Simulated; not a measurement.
# K2Os4, a composed functional: a self-consistent calculation at fixed positions

Program: an electronic-structure code (development build), plane waves with its own PAW datasets. The cell is a known structure type with other elements put in, then strained and with its atoms displaced. It was generated, and needn't be a real material.

## Input

Lengths are in Å, energies in eV and positions fractional. Keys for the starting density, mixing and convergence are left out.

```yaml
crystal:
  lattice:
    - [-0.142553, 4.155769, 4.163601]
    - [3.891983, -0.106683, 4.12773]
    - [3.845666, 4.073582, -0.060366]
  atoms:
    - { symbol: K, position: [0.998024, 0.992809, 0.002565] }
    - { symbol: K, position: [0.215452, 0.29467, 0.211589] }
    - { symbol: Os, position: [0.625492, 0.625615, 0.613554], spin: 2.0 }
    - { symbol: Os, position: [0.134153, 0.628932, 0.593806], spin: -2.0 }
    - { symbol: Os, position: [0.641912, 0.622792, 0.094439], spin: 2.0 }
    - { symbol: Os, position: [0.636033, 0.141754, 0.617283], spin: -2.0 }
kpoints:
  mp_grid: { grid: [4, 4, 4], shift: [0, 0, 0] }
magnetization:
  spin_polarized: true
scf:
  occupations: { method: fermi_dirac }
hamiltonian:
  pseudopotentials: { kind: paw }
  xc: { exchange: pbesol, correlation: pbesol, exx: { coeff: 0.136 } }
basis:
  ecutwfc: 420
```

## Result

- Free energy: -48110.8277 eV per cell, -8018.4713 eV per atom (its zero depends on the PAW datasets)
- Energy extrapolated to zero smearing: -48110.7749 eV per cell
- Valence electrons: 82
- k-points at the start of the run: 36
- Spin: collinear
- Total spin moment of the cell: about -5.7 μB

Electrons near each atom are the smooth valence density's integral over a sphere (radii in Å: K 1.40, Os 1.40). The spheres may overlap, only waves up to 11 Å⁻¹ are summed, and the values aren't ionic charges. The spin moments are the program's own, from other spheres that don't overlap.

| Atom | Electrons | Spin moment, μB |
|---|---|---|
| K 1 | 7.95 | 0.00 |
| K 2 | 7.96 | -0.01 |
| Os 3 | 14.50 | -0.94 |
| Os 4 | 14.42 | -1.58 |
| Os 5 | 14.47 | -1.18 |
| Os 6 | 14.44 | -1.24 |

Long-wave Fourier components of the smooth valence density, as its integral over the cell times exp(-iG·r), in electrons:

| h k l | d, Å | Re | Im |
|---|---|---|---|
| 1 0 0 | 4.826 | -8.34 | 12.2 |
| 0 1 0 | 4.767 | -13.7 | 10.7 |
| 0 0 1 | 4.693 | -10.2 | 9.78 |
| 1 1 1 | 4.601 | -11.6 | -10.6 |
| 1 1 0 | 4.175 | 1.86 | 0.61 |
| 1 0 1 | 4.165 | -1.41 | -2.96 |
| 0 1 1 | 3.936 | 1.03 | 0.35 |
| 0 1 -1 | 2.958 | 9.26 | -1.76 |
| 2 1 1 | 2.939 | 9.32 | -0.64 |
| 1 -1 0 | 2.930 | 9.16 | 1.06 |
| 1 0 -1 | 2.899 | 10.3 | 3.07 |
| 1 2 1 | 2.830 | 9.63 | 3.05 |
| 1 1 2 | 2.796 | 8.98 | 0.34 |
| 2 0 1 | 2.534 | 11.6 | 14.1 |

This state isn't known to be the ground state.
